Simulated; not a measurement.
# Gd2Ru4Ge2C2, PBE +U: a self-consistent calculation at fixed positions

Program: an electronic-structure code (development build), plane waves with its own PAW datasets. The cell is a known structure type with other elements put in, then strained and with its atoms displaced. It was generated, and needn't be a real material.

## Input

Lengths are in Å, energies in eV and positions fractional. Keys for the starting density, mixing and convergence are left out.

```yaml
crystal:
  lattice:
    - [3.841853, 0.080651, -0.014083]
    - [1.804383, -5.472247, -0.06947]
    - [0.026316, -0.08073, -7.57816]
  atoms:
    - { symbol: Gd, position: [0.039616, 0.911436, 0.750589], spin: 7.0 }
    - { symbol: Gd, position: [0.962226, 0.107971, 0.244978], spin: -7.0 }
    - { symbol: Ru, position: [0.671234, 0.676671, 0.441759], spin: 2.0 }
    - { symbol: Ru, position: [0.346076, 0.326473, 0.942506], spin: -2.0 }
    - { symbol: Ru, position: [0.344706, 0.326473, 0.551942], spin: 2.0 }
    - { symbol: Ru, position: [0.691667, 0.646124, 0.053547], spin: -2.0 }
    - { symbol: Ge, position: [0.791807, 0.451207, 0.732784] }
    - { symbol: Ge, position: [0.235146, 0.550284, 0.252477] }
    - { symbol: C, position: [0.504549, 0.005737, 0.008025] }
    - { symbol: C, position: [0.495543, 0.004001, 0.503837] }
kpoints:
  mp_grid: { grid: [5, 3, 3], shift: [0.5, 0.5, 0.0] }
magnetization:
  spin_polarized: true
scf:
  occupations: { method: fermi_dirac }
hamiltonian:
  pseudopotentials: { kind: paw }
  xc: pbe
  hubbard: { projectors: atomic, sites: [{ species: Gd, l: f, u_eff: 5.69 }] }
basis:
  ecutwfc: 420
```

## Result

- Free energy: -51274.7621 eV per cell, -5127.4762 eV per atom (its zero depends on the PAW datasets)
- Energy extrapolated to zero smearing: -51274.6625 eV per cell
- Valence electrons: 136
- k-points at the start of the run: 23
- Spin: collinear
- Total spin moment of the cell: about 0.0 μB

Electrons near each atom are the smooth valence density's integral over a sphere (radii in Å: Gd 1.40, Ru 1.40, Ge 1.40, C 1.06). The spheres may overlap, only waves up to 11 Å⁻¹ are summed, and the values aren't ionic charges. The spin moments are the program's own, from other spheres that don't overlap.

| Atom | Electrons | Spin moment, μB |
|---|---|---|
| Gd 1 | 15.68 | 7.01 |
| Gd 2 | 15.69 | -7.00 |
| Ru 3 | 15.54 | -0.01 |
| Ru 4 | 15.56 | 0.01 |
| Ru 5 | 15.65 | 0.01 |
| Ru 6 | 15.37 | -0.02 |
| Ge 7 | 13.44 | -0.01 |
| Ge 8 | 13.45 | 0.01 |
| C 9 | 3.92 | 0.00 |
| C 10 | 4.05 | 0.00 |

Long-wave Fourier components of the smooth valence density, as its integral over the cell times exp(-iG·r), in electrons:

| h k l | d, Å | Re | Im |
|---|---|---|---|
| 0 0 1 | 7.577 | -1.07 | -0.38 |
| 0 1 0 | 5.508 | -19.4 | -2.71 |
| 0 1 1 | 4.503 | 6.15 | 0.61 |
| 0 1 -1 | 4.409 | -6.50 | -2.42 |
| 0 0 2 | 3.788 | -5.02 | -2.00 |
| 1 0 0 | 3.674 | -0.49 | 1.41 |
| 1 1 0 | 3.579 | -3.34 | -0.53 |
| 1 0 1 | 3.306 | -1.05 | 0.87 |
| 1 0 -1 | 3.306 | 3.46 | -0.66 |
| 1 1 1 | 3.254 | 0.70 | -0.08 |
| 1 1 -1 | 3.218 | 1.00 | 1.02 |
| 0 1 2 | 3.154 | -11.1 | 1.44 |
| 0 1 -2 | 3.089 | -7.25 | -1.56 |
| 0 2 0 | 2.754 | 7.21 | -2.28 |

This state isn't known to be the ground state.
